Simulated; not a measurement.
# HoTl2, a composed functional: a self-consistent calculation at fixed positions

Program: an electronic-structure code (development build), plane waves with its own PAW datasets. The cell is a known structure type with other elements put in, then strained and with its atoms displaced. It was generated, and needn't be a real material.

## Input

Lengths are in Å, energies in eV and positions fractional. Keys for the starting density, mixing and convergence are left out.

```yaml
crystal:
  lattice:
    - [0.084463, 3.501758, 3.673933]
    - [3.381901, 0.189202, 3.569195]
    - [3.431628, 3.446747, 0.139474]
  atoms:
    - { symbol: Ho, position: [0.943506, 0.957433, 0.036876] }
    - { symbol: Tl, position: [0.258302, 0.269956, 0.237208] }
    - { symbol: Tl, position: [0.712468, 0.701766, 0.816373] }
kpoints:
  mp_grid: { grid: [5, 5, 5], shift: [0.5, 0.5, 0.5] }
magnetization:
  spin_polarized: false
scf:
  occupations: { method: fermi_dirac }
  lower_state_search: "off"
hamiltonian:
  pseudopotentials: { kind: paw }
  xc: { exchange: { pbe: 0.28, slater: 0.72 }, correlation: pbe }
basis:
  ecutwfc: 420
```

## Result

- Free energy: -33424.6864 eV per cell, -11141.5621 eV per atom (its zero depends on the PAW datasets)
- Energy extrapolated to zero smearing: -33424.3506 eV per cell
- Valence electrons: 47
- k-points at the start of the run: 63
- Spin: not polarised

Electrons near each atom are the smooth valence density's integral over a sphere (radii in Å: Ho 1.40, Tl 1.40). The spheres may overlap, only waves up to 11 Å⁻¹ are summed, and the values aren't ionic charges.

| Atom | Electrons |
|---|---|
| Ho 1 | 19.21 |
| Tl 2 | 11.49 |
| Tl 3 | 11.42 |

Long-wave Fourier components of the smooth valence density, as its integral over the cell times exp(-iG·r), in electrons:

| h k l | d, Å | Re | Im |
|---|---|---|---|
| 1 1 1 | 4.117 | 16.9 | 6.22 |
| 1 0 0 | 3.980 | 12.3 | 5.33 |
| 0 0 1 | 3.906 | 19.6 | -4.35 |
| 0 1 0 | 3.825 | 11.3 | 3.81 |
| 1 1 0 | 3.545 | -2.67 | 6.10 |
| 1 0 1 | 3.372 | -0.79 | 2.98 |
| 0 1 1 | 3.362 | -0.74 | 1.75 |
| 2 1 1 | 2.533 | 19.5 | 9.21 |
| 1 2 1 | 2.449 | 19.1 | 8.10 |
| 1 0 -1 | 2.430 | 19.0 | 8.88 |
| 1 1 2 | 2.429 | 21.7 | 0.23 |
| 0 1 -1 | 2.362 | 18.5 | 7.66 |
| 1 -1 0 | 2.335 | 20.8 | 1.00 |
| 2 2 1 | 2.174 | 1.57 | 8.04 |

This state isn't known to be the ground state.
